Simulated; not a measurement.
# IrTiS2, HSE06: a self-consistent calculation at fixed positions

Program: an electronic-structure code (development build), plane waves with its own PAW datasets. The cell is a known structure type with other elements put in, at an estimated volume. It was generated, and needn't be a real material.

## Input

Lengths are in Å, energies in eV and positions fractional. Keys for the starting density, mixing and convergence are left out.

```yaml
crystal:
  lattice:
    - [1.65185683, 2.86109896, 0.0]
    - [-1.65185683, 2.86109896, 0.0]
    - [0.0, -1.90739634, 6.51443697]
  atoms:
    - { symbol: Ir, position: [0.0, 0.0, 0.0], spin: 1.0 }
    - { symbol: Ti, position: [0.5, 0.5, 0.5], spin: -1.0 }
    - { symbol: S, position: [0.22811, 0.22811, 0.68433], spin: 0.0 }
    - { symbol: S, position: [0.77189, 0.77189, 0.31567], spin: 0.0 }
kpoints:
  mp_grid: { grid: [6, 6, 3], shift: [0, 0, 0] }
magnetization:
  spin_polarized: true
scf:
  occupations: { method: fermi_dirac }
hamiltonian:
  pseudopotentials: { kind: paw }
  xc: hse06
basis:
  ecutwfc: 420
```

## Result

- Free energy: -16240.3967 eV per cell, -4060.0992 eV per atom (its zero depends on the PAW datasets)
- Energy extrapolated to zero smearing: -16240.3879 eV per cell
- Valence electrons: 41
- k-points at the start of the run: 34
- Spin: collinear
- Total spin moment of the cell: about 1.0 μB

Electrons near each atom are the smooth valence density's integral over a sphere (radii in Å: Ir 1.40, Ti 1.40, S 1.32). The spheres may overlap, only waves up to 11 Å⁻¹ are summed, and the values aren't ionic charges. The spin moments are the program's own, from other spheres that don't overlap.

| Atom | Electrons | Spin moment, μB |
|---|---|---|
| Ir 1 | 15.50 | 1.42 |
| Ti 2 | 11.89 | -0.46 |
| S 3 | 5.76 | 0.09 |
| S 4 | 5.76 | 0.09 |

Long-wave Fourier components of the smooth valence density, as its integral over the cell times exp(-iG·r), in electrons:

| h k l | d, Å | Re | Im |
|---|---|---|---|
| 0 0 1 | 6.514 | 0.42 | 0.00 |
| 0 0 2 | 3.257 | 14.5 | 0.00 |
| 0 1 0 | 2.831 | 3.06 | 0.00 |
| 1 1 -1 | 2.831 | 3.06 | 0.00 |
| 1 0 0 | 2.831 | 3.06 | 0.00 |
| 0 1 -1 | 2.746 | 11.6 | 0.00 |
| 1 1 0 | 2.746 | 11.6 | 0.00 |
| 1 0 -1 | 2.746 | 11.6 | 0.00 |
| 0 1 1 | 2.469 | 17.0 | 0.00 |
| 1 1 -2 | 2.469 | 17.0 | 0.00 |
| 1 0 1 | 2.469 | 17.0 | 0.00 |
| 0 1 -2 | 2.309 | 3.56 | 0.00 |
| 1 1 1 | 2.309 | 3.56 | 0.00 |
| 1 0 -2 | 2.309 | 3.56 | 0.00 |

This state isn't known to be the ground state. A hybrid can settle in a wrong state on a partly filled d or f shell, so these values are doubtful.
